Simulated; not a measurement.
# Y, HSE06: a self-consistent calculation at fixed positions

Program: an electronic-structure code (development build), plane waves with its own PAW datasets. The system is an isolated atom, molecule or cluster in a periodic box.

## Input

Lengths are in Å, energies in eV and positions fractional. Keys for the starting density, mixing and convergence are left out.

```yaml
crystal:
  lattice:
    - [8.45786, 0.0, 0.0]
    - [0.0, 8.45786, 0.0]
    - [0.0, 0.0, 8.45786]
  atoms:
    - { symbol: "Y", position: [0.5, 0.5, 0.5], spin: 1.0 }
kpoints:
  mp_grid: { grid: [1, 1, 1], shift: [0, 0, 0] }
magnetization:
  spin_polarized: true
scf:
  occupations: { method: fermi_dirac }
hamiltonian:
  pseudopotentials: { kind: paw }
  xc: hse06
basis:
  ecutwfc: 420
```

## Result

- Free energy: -3847.2823 eV per cell, -3847.2823 eV per atom (its zero depends on the PAW datasets)
- Energy extrapolated to zero smearing: -3847.2821 eV per cell
- Valence electrons: 11
- k-points at the start of the run: 1
- Spin: collinear
- Total spin moment of the cell: about 1.0 μB

Electrons near each atom are the smooth valence density's integral over a sphere (radii in Å: Y 1.40). The spheres may overlap, only waves up to 11 Å⁻¹ are summed, and the values aren't ionic charges. The spin moments are the program's own, from other spheres that don't overlap.

| Atom | Electrons | Spin moment, μB |
|---|---|---|
| Y 1 | 8.70 | 0.99 |

Long-wave Fourier components of the smooth valence density, as its integral over the cell times exp(-iG·r), in electrons:

| h k l | d, Å | Re | Im |
|---|---|---|---|
| 0 0 1 | 8.458 | -9.60 | 0.00 |
| 0 1 0 | 8.458 | -9.57 | 0.00 |
| 1 0 0 | 8.458 | -9.57 | 0.00 |
| 0 1 1 | 5.981 | 8.53 | 0.00 |
| 0 1 -1 | 5.981 | 8.53 | 0.00 |
| 1 0 1 | 5.981 | 8.53 | 0.00 |
| 1 0 -1 | 5.981 | 8.53 | 0.00 |
| 1 1 0 | 5.981 | 8.47 | 0.00 |
| 1 -1 0 | 5.981 | 8.47 | 0.00 |
| 1 1 1 | 4.883 | -7.68 | 0.00 |
| 1 1 -1 | 4.883 | -7.68 | 0.00 |
| 1 -1 1 | 4.883 | -7.68 | 0.00 |
| 1 -1 -1 | 4.883 | -7.68 | 0.00 |
| 0 0 2 | 4.229 | 7.19 | 0.00 |

This state isn't known to be the ground state.
